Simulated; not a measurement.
# O4TbBi2I, PBE: a self-consistent calculation at fixed positions

Program: an electronic-structure code (development build), plane waves with its own PAW datasets. The cell is disordered. It was generated, and needn't be a real material.

## Input

Lengths are in Å, energies in eV and positions fractional. Keys for the starting density, mixing and convergence are left out.

```yaml
crystal:
  lattice:
    - [4.691587, -0.119258, 0.049153]
    - [-0.609623, 6.180204, -0.848595]
    - [-0.997512, -0.287031, 5.851143]
  atoms:
    - { symbol: O, position: [0.21449, 0.061901, 0.994709] }
    - { symbol: O, position: [0.921343, 0.674117, 0.616055] }
    - { symbol: O, position: [0.632451, 0.209074, 0.065909] }
    - { symbol: O, position: [0.883312, 0.486406, 0.302671] }
    - { symbol: Tb, position: [0.473187, 0.620274, 0.96654] }
    - { symbol: Bi, position: [0.358619, 0.338944, 0.402862] }
    - { symbol: Bi, position: [0.375853, 0.869219, 0.500015] }
    - { symbol: I, position: [0.883307, 0.238537, 0.725535] }
kpoints:
  mp_grid: { grid: [4, 3, 3], shift: [0.5, 0.5, 0.0] }
magnetization:
  spin_polarized: false
scf:
  occupations: { method: fermi_dirac }
  lower_state_search: "off"
hamiltonian:
  pseudopotentials: { kind: paw }
  xc: pbe
basis:
  ecutwfc: 420
```

## Result

- Free energy: -44504.2703 eV per cell, -5563.0338 eV per atom (its zero depends on the PAW datasets)
- Energy extrapolated to zero smearing: -44503.7635 eV per cell
- Valence electrons: 90
- k-points at the start of the run: 18
- Spin: not polarised

Electrons near each atom are the smooth valence density's integral over a sphere (radii in Å: O 0.95, Tb 1.40, Bi 1.40, I 1.40). The spheres may overlap, only waves up to 11 Å⁻¹ are summed, and the values aren't ionic charges.

| Atom | Electrons |
|---|---|
| O 1 | 5.32 |
| O 2 | 5.35 |
| O 3 | 5.32 |
| O 4 | 5.35 |
| Tb 5 | 16.69 |
| Bi 6 | 12.65 |
| Bi 7 | 12.69 |
| I 8 | 15.02 |

Long-wave Fourier components of the smooth valence density, as its integral over the cell times exp(-iG·r), in electrons:

| h k l | d, Å | Re | Im |
|---|---|---|---|
| 0 1 0 | 6.109 | -10.4 | -7.92 |
| 0 0 1 | 5.765 | -4.03 | 7.03 |
| 0 1 -1 | 4.651 | -3.65 | -3.66 |
| 1 0 0 | 4.581 | -13.2 | -5.06 |
| 1 -1 0 | 3.969 | -4.85 | 5.21 |
| 1 0 -1 | 3.950 | -0.20 | -5.20 |
| 0 1 1 | 3.848 | -3.16 | 5.61 |
| 1 1 0 | 3.422 | 10.8 | -16.8 |
| 1 -1 -1 | 3.323 | 21.4 | 12.1 |
| 1 1 -1 | 3.312 | 6.29 | -16.4 |
| 1 0 1 | 3.308 | -16.2 | 13.6 |
| 1 -1 1 | 3.218 | -1.39 | 2.87 |
| 0 2 0 | 3.055 | -12.3 | -6.36 |
| 0 2 -1 | 2.937 | -4.18 | -15.0 |

This state isn't known to be the ground state.
